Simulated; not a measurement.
# PtF6ZnNi, a composed functional: a self-consistent calculation at fixed positions

Program: an electronic-structure code (development build), plane waves with its own PAW datasets. The cell is a crystal's, with a point defect. It was generated, and needn't be a real material.

## Input

Lengths are in Å, energies in eV and positions fractional. Keys for the starting density, mixing and convergence are left out.

```yaml
crystal:
  lattice:
    - [2.733582, 4.672594, 0.087302]
    - [-2.523696, 4.551416, -0.025638]
    - [0.034512, -3.041737, 4.814993]
  atoms:
    - { symbol: Pt, position: [0.990927, 0.988648, 0.983394] }
    - { symbol: F, position: [0.302966, 0.654824, 0.789944] }
    - { symbol: F, position: [0.893851, 0.214827, 0.787994] }
    - { symbol: F, position: [0.600899, 0.849645, 0.721766] }
    - { symbol: F, position: [0.697537, 0.416712, 0.236293] }
    - { symbol: F, position: [0.091801, 0.826868, 0.244654] }
    - { symbol: F, position: [0.400138, 0.130667, 0.259817] }
    - { symbol: Zn, position: [0.528134, 0.529622, 0.52661] }
    - { symbol: Ni, position: [0.79542, 0.783891, 0.423826] }
kpoints:
  mp_grid: { grid: [4, 4, 4], shift: [0.0, 0.0, 0.5] }
magnetization:
  spin_polarized: false
scf:
  occupations: { method: fermi_dirac }
  lower_state_search: "off"
hamiltonian:
  pseudopotentials: { kind: paw }
  xc: { exchange: slater, correlation: lyp }
total_charge: -1
basis:
  ecutwfc: 420
```

## Result

- Free energy: -25793.1311 eV per cell, -2865.9035 eV per atom (its zero depends on the PAW datasets)
- Energy extrapolated to zero smearing: -25792.9892 eV per cell
- Valence electrons: 91
- k-points at the start of the run: 32
- Spin: not polarised

Electrons near each atom are the smooth valence density's integral over a sphere (radii in Å: Pt 1.40, F 0.96, Zn 1.40, Ni 1.38). The spheres may overlap, only waves up to 11 Å⁻¹ are summed, and the values aren't ionic charges.

| Atom | Electrons |
|---|---|
| Pt 1 | 18.11 |
| F 2 | 6.70 |
| F 3 | 6.88 |
| F 4 | 6.83 |
| F 5 | 6.70 |
| F 6 | 6.80 |
| F 7 | 6.63 |
| Zn 8 | 12.48 |
| Ni 9 | 17.50 |

Long-wave Fourier components of the smooth valence density, as its integral over the cell times exp(-iG·r), in electrons:

| h k l | d, Å | Re | Im |
|---|---|---|---|
| 0 0 1 | 4.832 | -7.31 | -4.56 |
| 1 0 0 | 4.488 | 4.56 | 17.9 |
| 1 1 -1 | 4.376 | 13.3 | -11.8 |
| 0 1 0 | 4.240 | 10.6 | 19.8 |
| 1 1 0 | 3.910 | 17.0 | 1.66 |
| 0 1 -1 | 3.861 | 17.0 | -12.7 |
| 1 0 -1 | 3.840 | 16.4 | -11.7 |
| 1 0 1 | 2.922 | 19.8 | -15.1 |
| 1 1 -2 | 2.832 | 10.3 | 10.7 |
| 0 1 1 | 2.775 | 14.0 | -14.6 |
| 2 1 -1 | 2.705 | 16.6 | 3.36 |
| 1 -1 0 | 2.625 | 22.9 | -2.31 |
| 1 2 -1 | 2.600 | 10.8 | 3.07 |
| 0 1 -2 | 2.468 | 8.16 | 1.93 |

This state isn't known to be the ground state.
